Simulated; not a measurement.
# Ga2Sb, PBE: a self-consistent calculation at fixed positions

Program: an electronic-structure code (development build), plane waves with its own PAW datasets. The cell is a crystal's, with a point defect. It was generated, and needn't be a real material.

## Input

Lengths are in Å, energies in eV and positions fractional. Keys for the starting density, mixing and convergence are left out.

```yaml
crystal:
  lattice:
    - [-2.98631, -0.002384, 2.975035]
    - [2.987654, 0.011486, 2.976378]
    - [0.01387, 5.939384, 0.009101]
  atoms:
    - { symbol: Ga, position: [0.028699, 0.984235, 0.020117] }
    - { symbol: Ga, position: [0.498024, 0.537551, 0.527736] }
    - { symbol: Sb, position: [0.982792, 0.521919, 0.228451] }
kpoints:
  mp_grid: { grid: [4, 4, 3], shift: [0.5, 0.0, 0.0] }
magnetization:
  spin_polarized: false
scf:
  occupations: { method: cold, width: 0.1205 }
  lower_state_search: "off"
hamiltonian:
  pseudopotentials: { kind: paw }
  xc: pbe
basis:
  ecutwfc: 420
```

## Result

- Free energy: -14048.4683 eV per cell, -4682.8228 eV per atom (its zero depends on the PAW datasets)
- Energy extrapolated to zero smearing: -14048.4658 eV per cell
- Valence electrons: 41
- k-points at the start of the run: 24
- Spin: not polarised

Electrons near each atom are the smooth valence density's integral over a sphere (radii in Å: Ga 1.40, Sb 1.40). The spheres may overlap, only waves up to 11 Å⁻¹ are summed, and the values aren't ionic charges.

| Atom | Electrons |
|---|---|
| Ga 1 | 12.05 |
| Ga 2 | 11.73 |
| Sb 3 | 13.30 |

Long-wave Fourier components of the smooth valence density, as its integral over the cell times exp(-iG·r), in electrons:

| h k l | d, Å | Re | Im |
|---|---|---|---|
| 0 0 1 | 5.939 | 1.84 | -12.1 |
| 0 1 0 | 4.217 | -10.9 | 5.04 |
| 1 0 0 | 4.215 | 10.9 | -0.83 |
| 0 1 1 | 3.447 | 18.6 | 5.75 |
| 1 0 -1 | 3.439 | 19.4 | 11.1 |
| 1 0 1 | 3.436 | 21.1 | -14.1 |
| 0 1 -1 | 3.430 | 16.4 | -7.92 |
| 1 -1 0 | 2.987 | 8.88 | -2.42 |
| 1 1 0 | 2.976 | 8.97 | -2.49 |
| 0 0 2 | 2.970 | 8.56 | -7.70 |
| 1 -1 -1 | 2.674 | 1.54 | -12.7 |
| 1 1 1 | 2.664 | -0.33 | 9.46 |
| 1 -1 1 | 2.663 | -3.63 | 3.43 |
| 1 1 -1 | 2.657 | -1.36 | -7.04 |

This state isn't known to be the ground state.
